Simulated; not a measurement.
# FeAlF5, PBE +U with spin-orbit coupling: a self-consistent calculation at fixed positions

Program: an electronic-structure code (development build), plane waves with its own PAW datasets. The cell is strained, with displaced atoms. It was generated, and needn't be a real material.

## Input

Lengths are in Å, energies in eV and positions fractional. Keys for the starting density, mixing and convergence are left out.

```yaml
crystal:
  lattice:
    - [-3.0e-06, -2.2e-05, 3.600037]
    - [3.758982, -3.138707, 1.800035]
    - [3.758958, 3.138676, -1.800041]
  atoms:
    - { symbol: Fe, position: [0.009036, 0.015423, 0.998029], spin: 4, spin_axis: [0.72047, 0.60158, -0.34501] }
    - { symbol: Al, position: [0.994777, 0.536439, 0.502241] }
    - { symbol: F, position: [0.947883, 0.777867, 0.724088] }
    - { symbol: F, position: [0.009355, 0.266395, 0.259138] }
    - { symbol: F, position: [0.485936, 0.563982, 0.511751] }
    - { symbol: F, position: [0.719151, 0.705551, 0.219562] }
    - { symbol: F, position: [0.282504, 0.202042, 0.802158] }
kpoints:
  mp_grid: { grid: [6, 4, 4], shift: [0.5, 0.5, 0.5] }
magnetization:
  noncollinear: true
  spin_orbit: true
scf:
  occupations: { method: fermi_dirac, width: 0.0326 }
hamiltonian:
  pseudopotentials: { kind: paw_fr }
  xc: pbe
  hubbard:
    sites: [{ species: Fe, l: d, u_eff: 6.55 }]
    projectors: all-electron-ortho-atomic
total_charge: -2
basis:
  ecutwfc: 420
```

## Result

- Free energy: -9045.7719 eV per cell, -1292.2531 eV per atom (its zero depends on the PAW datasets)
- Energy extrapolated to zero smearing: -9045.7717 eV per cell
- Valence electrons: 56
- k-points at the start of the run: 96
- Spin: spinor wavefunctions
- Total spin moment of the cell: about (3.0, 0.0, 0.1) μB

Electrons near each atom are the smooth valence density's integral over a sphere (radii in Å: Fe 1.40, Al 1.40, F 0.96). The spheres may overlap, only waves up to 11 Å⁻¹ are summed, and the values aren't ionic charges. The spin moments are the program's own, under a smooth weight round each atom that overlaps its neighbours', so an atom can show some of a neighbour's spin and they needn't add up to the total.

| Atom | Electrons | Spin moment (x, y, z), μB |
|---|---|---|
| Fe 1 | 15.96 | 2.64, 0.01, 0.07 |
| Al 2 | 6.10 | 0.01, 0.00, 0.00 |
| F 3 | 6.87 | 0.16, 0.00, 0.00 |
| F 4 | 6.83 | 0.16, 0.00, 0.00 |
| F 5 | 6.89 | 0.00, 0.00, 0.00 |
| F 6 | 6.96 | 0.07, 0.00, 0.00 |
| F 7 | 6.79 | 0.14, 0.00, 0.00 |

Eigenvalues of the Hubbard occupation matrices (spin and orbital together):

- Fe 1 3d: 0.01 0.02 0.05 0.97 0.97 0.98 0.99 0.99 0.99 0.99

Long-wave Fourier components of the smooth valence density, as its integral over the cell times exp(-iG·r), in electrons:

| h k l | d, Å | Re | Im |
|---|---|---|---|
| 0 1 0 | 4.819 | 7.20 | 1.38 |
| 0 0 1 | 4.819 | 7.99 | 0.30 |
| 0 1 1 | 3.759 | 18.4 | -0.46 |
| 1 0 -1 | 3.247 | 6.60 | -0.56 |
| 1 1 0 | 3.247 | 4.18 | -6.62 |
| 0 1 -1 | 3.139 | 18.3 | -9.12 |
| 1 1 -1 | 3.123 | 17.1 | -1.66 |
| 1 0 0 | 3.123 | 15.4 | 0.39 |
| 0 2 0 | 2.409 | -3.87 | -8.11 |
| 0 0 2 | 2.409 | -2.63 | -0.29 |
| 1 2 0 | 2.402 | -1.63 | 2.80 |
| 1 0 -2 | 2.402 | -6.92 | -2.66 |
| 1 -1 -1 | 2.402 | -2.61 | -4.34 |
| 1 1 1 | 2.402 | -7.48 | -0.87 |

This state isn't known to be the ground state.
